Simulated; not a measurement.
# F24Sb4Ba2, a composed functional: a self-consistent calculation at fixed positions

Program: an electronic-structure code (development build), plane waves with its own PAW datasets. The cell is a slab in vacuum. It was generated, and needn't be a real material.

## Input

Lengths are in Å, energies in eV and positions fractional. Keys for the starting density, mixing and convergence are left out.

```yaml
crystal:
  lattice:
    - [4.90673, 0.0, 0.0]
    - [-1.7686, -8.325072, 0.0]
    - [0.0, 0.0, 24.37841421]
  atoms:
    - { symbol: F, position: [0.496856, 0.485634, 0.35219228] }
    - { symbol: F, position: [0.961096, 0.280226, 0.52319294] }
    - { symbol: Sb, position: [0.7055, 0.216317, 0.4806921] }
    - { symbol: Sb, position: [0.171922, 0.012556, 0.65133089] }
    - { symbol: Sb, position: [0.576057, 0.780214, 0.41862695] }
    - { symbol: Sb, position: [0.036763, 0.57942, 0.5908978] }
    - { symbol: F, position: [0.31441, 0.71181, 0.37903561] }
    - { symbol: F, position: [0.782187, 0.500886, 0.54771144] }
    - { symbol: F, position: [0.005949, 0.493045, 0.351135] }
    - { symbol: F, position: [0.465387, 0.284501, 0.51901523] }
    - { symbol: F, position: [0.328959, 0.86552, 0.46103617] }
    - { symbol: F, position: [0.801126, 0.653429, 0.63262216] }
    - { symbol: F, position: [0.502001, 0.616763, 0.45907783] }
    - { symbol: F, position: [0.982857, 0.418813, 0.62919259] }
    - { symbol: F, position: [0.786553, 0.711987, 0.38178098] }
    - { symbol: F, position: [0.25753, 0.502511, 0.5542153] }
    - { symbol: F, position: [0.922419, 0.132877, 0.44127873] }
    - { symbol: F, position: [0.404524, 0.93734, 0.61313234] }
    - { symbol: F, position: [0.427707, 0.140442, 0.4414923] }
    - { symbol: F, position: [0.894474, 0.930767, 0.60924268] }
    - { symbol: F, position: [0.613039, 0.952649, 0.38612084] }
    - { symbol: F, position: [0.092027, 0.751514, 0.55525413] }
    - { symbol: F, position: [0.174194, 0.248281, 0.34866911] }
    - { symbol: F, position: [0.635162, 0.044976, 0.51739702] }
    - { symbol: F, position: [0.824124, 0.855995, 0.46209939] }
    - { symbol: F, position: [0.311025, 0.660701, 0.63617697] }
    - { symbol: Ba, position: [0.125991, 0.937432, 0.37631199] }
    - { symbol: Ba, position: [0.595567, 0.741025, 0.54802718] }
    - { symbol: F, position: [0.763509, 0.373656, 0.44544853] }
    - { symbol: F, position: [0.222537, 0.170838, 0.61364582] }
kpoints:
  mp_grid: { grid: [4, 2, 1], shift: [0.0, 0.5, 0.0] }
magnetization:
  spin_polarized: false
scf:
  occupations: { method: fermi_dirac, width: 0.0236 }
  lower_state_search: "off"
hamiltonian:
  pseudopotentials: { kind: paw }
  xc: { exchange: { rpbe: 0.27, pbe: 0.73 }, correlation: pbesol }
efield:
  axis: 3
  dipole_correction: true
basis:
  ecutwfc: 420
```

## Result

- Free energy: -57325.0979 eV per cell, -1910.8366 eV per atom (its zero depends on the PAW datasets)
- Energy extrapolated to zero smearing: -57325.0802 eV per cell
- Valence electrons: 248
- k-points at the start of the run: 4
- Spin: not polarised

Electrons near each atom are the smooth valence density's integral over a sphere (radii in Å: F 0.96, Sb 1.40, Ba 1.40). The spheres may overlap, only waves up to 11 Å⁻¹ are summed, and the values aren't ionic charges.

| Atom | Electrons |
|---|---|
| F 1 | 6.39 |
| F 2 | 7.03 |
| Sb 3 | 19.05 |
| Sb 4 | 15.66 |
| Sb 5 | 19.18 |
| Sb 6 | 18.33 |
| F 7 | 7.07 |
| F 8 | 7.00 |
| F 9 | 6.38 |
| F 10 | 6.96 |
| F 11 | 6.87 |
| F 12 | 6.91 |
| F 13 | 6.97 |
| F 14 | 7.00 |
| F 15 | 7.14 |
| F 16 | 7.03 |
| F 17 | 6.97 |
| F 18 | 6.93 |
| F 19 | 6.99 |
| F 20 | 6.92 |
| F 21 | 7.05 |
| F 22 | 7.01 |
| F 23 | 6.46 |
| F 24 | 6.99 |
| F 25 | 7.04 |
| F 26 | 6.89 |
| Ba 27 | 7.62 |
| Ba 28 | 7.69 |
| F 29 | 7.09 |
| F 30 | 6.99 |

Long-wave Fourier components of the smooth valence density, as the integral over the cell of the density times exp(-iG·r), in electrons:

| h k l | d, Å | Re | Im |
|---|---|---|---|
| 0 0 1 | 24.378 | -203 | 1.93 |
| 0 0 2 | 12.189 | 97.7 | -1.88 |
| 0 1 0 | 8.325 | 3.87 | 23.0 |
| 0 0 3 | 8.126 | 5.83 | -0.94 |
| 0 1 1 | 7.878 | -5.43 | -15.8 |
| 0 1 -1 | 7.878 | -1.38 | -16.6 |
| 0 1 2 | 6.875 | 3.99 | 6.80 |
| 0 1 -2 | 6.875 | 0.85 | -9.59 |
| 0 0 4 | 6.095 | -55.4 | 5.94 |
| 0 1 3 | 5.815 | -0.83 | -1.81 |
| 0 1 -3 | 5.815 | -2.23 | 47.3 |
| 0 1 4 | 4.918 | -0.55 | -1.45 |
| 0 1 -4 | 4.918 | 2.09 | -76.1 |
| 0 0 5 | 4.876 | 43.1 | -11.5 |

This state isn't known to be the ground state.
